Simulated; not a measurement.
# O4Rh2, PBE with spin-orbit coupling: a self-consistent calculation at fixed positions

Program: an electronic-structure code (development build), plane waves with its own PAW datasets. The cell is strained, with displaced atoms. It was generated, and needn't be a real material.

## Input

Lengths are in Å, energies in eV and positions fractional. Keys for the starting density, mixing and convergence are left out.

```yaml
crystal:
  lattice:
    - [4.49861, 0.025616, 0.04528]
    - [0.025616, 4.50177, -0.006037]
    - [0.031169, -0.004155, 3.061033]
  atoms:
    - { symbol: O, position: [0.335548, 0.295949, 0.083919] }
    - { symbol: O, position: [0.178203, 0.820659, 0.490671] }
    - { symbol: O, position: [0.663312, 0.70447, 0.010104] }
    - { symbol: O, position: [0.805366, 0.2303, 0.522238] }
    - { symbol: Rh, position: [0.989739, 0.984671, 0.002954], spin: 1, spin_axis: [0.01018, -0.00136, 0.99995] }
    - { symbol: Rh, position: [0.451016, 0.459249, 0.496446], spin: 1, spin_axis: [0.01018, -0.00136, 0.99995] }
kpoints:
  mp_grid: { grid: [4, 4, 6], shift: [0.0, 0.5, 0.0] }
magnetization:
  noncollinear: true
  spin_orbit: true
scf:
  occupations: { method: fermi_dirac }
hamiltonian:
  pseudopotentials: { kind: paw_fr }
  xc: pbe
basis:
  ecutwfc: 420
```

## Result

- Free energy: -15070.5552 eV per cell, -2511.7592 eV per atom (its zero depends on the PAW datasets)
- Energy extrapolated to zero smearing: -15070.4817 eV per cell
- Valence electrons: 58
- k-points at the start of the run: 96
- Spin: spinor wavefunctions, with every site's spin moment under 0.01 μB

Electrons near each atom are the smooth valence density's integral over a sphere (radii in Å: O 0.95, Rh 1.40). The spheres may overlap, only waves up to 11 Å⁻¹ are summed, and the values aren't ionic charges.

| Atom | Electrons |
|---|---|
| O 1 | 6.08 |
| O 2 | 5.76 |
| O 3 | 5.63 |
| O 4 | 5.70 |
| Rh 5 | 16.92 |
| Rh 6 | 17.83 |

Long-wave Fourier components of the smooth valence density, as its integral over the cell times exp(-iG·r), in electrons:

| h k l | d, Å | Re | Im |
|---|---|---|---|
| 0 1 0 | 4.502 | 0.36 | -2.49 |
| 1 0 0 | 4.498 | -0.67 | -2.89 |
| 1 1 0 | 3.200 | 23.0 | 6.55 |
| 1 -1 0 | 3.164 | 23.6 | -1.21 |
| 0 0 1 | 3.061 | -0.57 | -2.59 |
| 1 0 1 | 2.554 | 8.72 | 4.91 |
| 0 1 -1 | 2.534 | 14.4 | 3.37 |
| 0 1 1 | 2.528 | 12.6 | 4.58 |
| 1 0 -1 | 2.507 | 12.9 | 2.35 |
| 0 2 0 | 2.251 | 3.25 | 7.26 |
| 2 0 0 | 2.249 | 6.22 | 5.07 |
| 1 1 1 | 2.226 | -8.56 | -1.24 |
| 1 -1 1 | 2.218 | 10.5 | -1.90 |
| 1 1 -1 | 2.198 | -11.0 | -3.73 |

This state isn't known to be the ground state.
